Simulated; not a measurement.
# Cu2Te2, PBE: a self-consistent calculation at fixed positions

Program: an electronic-structure code (development build), plane waves with its own PAW datasets. The cell is strained, with displaced atoms. It was generated, and needn't be a real material.

## Input

Lengths are in Å, energies in eV and positions fractional. Keys for the starting density, mixing and convergence are left out.

```yaml
crystal:
  lattice:
    - [3.092408, -0.029483, 0.039444]
    - [-0.038233, 4.101358, 0.071569]
    - [0.087286, 0.12213, 6.923559]
  atoms:
    - { symbol: Cu, position: [0.997641, 0.496241, 0.455149] }
    - { symbol: Cu, position: [0.499048, 0.019787, 0.563506] }
    - { symbol: Te, position: [0.019953, 0.994153, 0.217947] }
    - { symbol: Te, position: [0.514475, 0.506589, 0.781856] }
kpoints:
  mp_grid: { grid: [6, 5, 3], shift: [0.5, 0.0, 0.5] }
magnetization:
  spin_polarized: false
scf:
  occupations: { method: methfessel_paxton, width: 0.0234 }
  lower_state_search: "off"
hamiltonian:
  pseudopotentials: { kind: paw }
  xc: pbe
basis:
  ecutwfc: 420
```

## Result

- Free energy: -27210.4555 eV per cell, -6802.6139 eV per atom (its zero depends on the PAW datasets)
- Energy extrapolated to zero smearing: -27210.4555 eV per cell
- Valence electrons: 70
- k-points at the start of the run: 45
- Spin: not polarised

Electrons near each atom are the smooth valence density's integral over a sphere (radii in Å: Cu 1.40, Te 1.40). The spheres may overlap, only waves up to 11 Å⁻¹ are summed, and the values aren't ionic charges.

| Atom | Electrons |
|---|---|
| Cu 1 | 18.60 |
| Cu 2 | 18.61 |
| Te 3 | 14.06 |
| Te 4 | 14.15 |

Long-wave Fourier components of the smooth valence density, as its integral over the cell times exp(-iG·r), in electrons:

| h k l | d, Å | Re | Im |
|---|---|---|---|
| 0 0 1 | 6.919 | -28.1 | 1.98 |
| 0 1 0 | 4.099 | -0.12 | -1.50 |
| 0 1 1 | 3.583 | 1.34 | -8.32 |
| 0 1 -1 | 3.473 | 0.13 | 12.6 |
| 0 0 2 | 3.459 | 4.49 | -2.84 |
| 1 0 0 | 3.091 | -0.04 | -0.19 |
| 1 0 1 | 2.850 | -2.36 | -27.1 |
| 1 0 -1 | 2.796 | 1.22 | 26.3 |
| 0 1 2 | 2.691 | -3.18 | -25.9 |
| 0 1 -2 | 2.599 | -1.01 | 21.2 |
| 1 -1 0 | 2.491 | -10.8 | -3.26 |
| 1 1 0 | 2.445 | -10.8 | -0.65 |
| 1 -1 -1 | 2.345 | 26.9 | 2.40 |
| 1 -1 1 | 2.344 | 26.6 | -0.16 |

This state isn't known to be the ground state.
